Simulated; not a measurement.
# VO2Cr, HSE06: a self-consistent calculation at fixed positions

Program: an electronic-structure code (development build), plane waves with its own PAW datasets. The cell is a known structure type with other elements put in, at an estimated volume. It was generated, and needn't be a real material.

## Input

Lengths are in Å, energies in eV and positions fractional. Keys for the starting density, mixing and convergence are left out.

```yaml
crystal:
  lattice:
    - [0.0, -1.4458512, 2.40386963]
    - [0.68101099, -1.2754175, -2.40386963]
    - [5.0964764, 1.2754175, 2.40386963]
  atoms:
    - { symbol: V, position: [0.5, 0.5, 0.5], spin: 2.0 }
    - { symbol: O, position: [0.88, 0.12, 0.36], spin: 0.0 }
    - { symbol: O, position: [0.12, 0.88, 0.64], spin: 0.0 }
    - { symbol: Cr, position: [0.0, 0.0, 0.0], spin: -3.0 }
kpoints:
  mp_grid: { grid: [7, 7, 3], shift: [0, 0, 0] }
magnetization:
  spin_polarized: true
scf:
  occupations: { method: fermi_dirac }
hamiltonian:
  pseudopotentials: { kind: paw }
  xc: hse06
basis:
  ecutwfc: 420
```

## Result

- Free energy: -7422.0288 eV per cell, -1855.5072 eV per atom (its zero depends on the PAW datasets)
- Energy extrapolated to zero smearing: -7422.0101 eV per cell
- Valence electrons: 39
- k-points at the start of the run: 44
- Spin: collinear
- Total spin moment of the cell: about -1.9 μB

Electrons near each atom are the smooth valence density's integral over a sphere (radii in Å: V 1.40, O 0.95, Cr 1.40). The spheres may overlap, only waves up to 11 Å⁻¹ are summed, and the values aren't ionic charges. The spin moments are the program's own, from other spheres that don't overlap.

| Atom | Electrons | Spin moment, μB |
|---|---|---|
| V 1 | 15.33 | 1.21 |
| O 2 | 6.11 | 0.01 |
| O 3 | 6.11 | 0.01 |
| Cr 4 | 13.49 | -2.76 |

Long-wave Fourier components of the smooth valence density, as its integral over the cell times exp(-iG·r), in electrons:

| h k l | d, Å | Re | Im |
|---|---|---|---|
| 0 0 1 | 5.546 | -5.93 | 0.00 |
| 0 0 2 | 2.773 | 15.3 | 0.00 |
| 0 1 0 | 2.404 | 6.55 | 0.00 |
| 1 0 0 | 2.404 | 6.55 | 0.00 |
| 1 -1 1 | 2.404 | 6.47 | 0.00 |
| 0 1 -1 | 2.332 | 15.0 | 0.00 |
| 1 0 1 | 2.332 | 15.0 | 0.00 |
| 1 -1 0 | 2.332 | 15.0 | 0.00 |
| 0 1 1 | 2.098 | 6.47 | 0.00 |
| 1 0 -1 | 2.098 | 6.47 | 0.00 |
| 1 -1 2 | 2.098 | 6.56 | 0.00 |
| 1 0 2 | 1.962 | -3.96 | 0.00 |
| 0 1 -2 | 1.962 | -3.96 | 0.00 |
| 1 -1 -1 | 1.962 | -3.97 | 0.00 |

This state isn't known to be the ground state. A hybrid can settle in a wrong state on a partly filled d or f shell, so these values are doubtful.
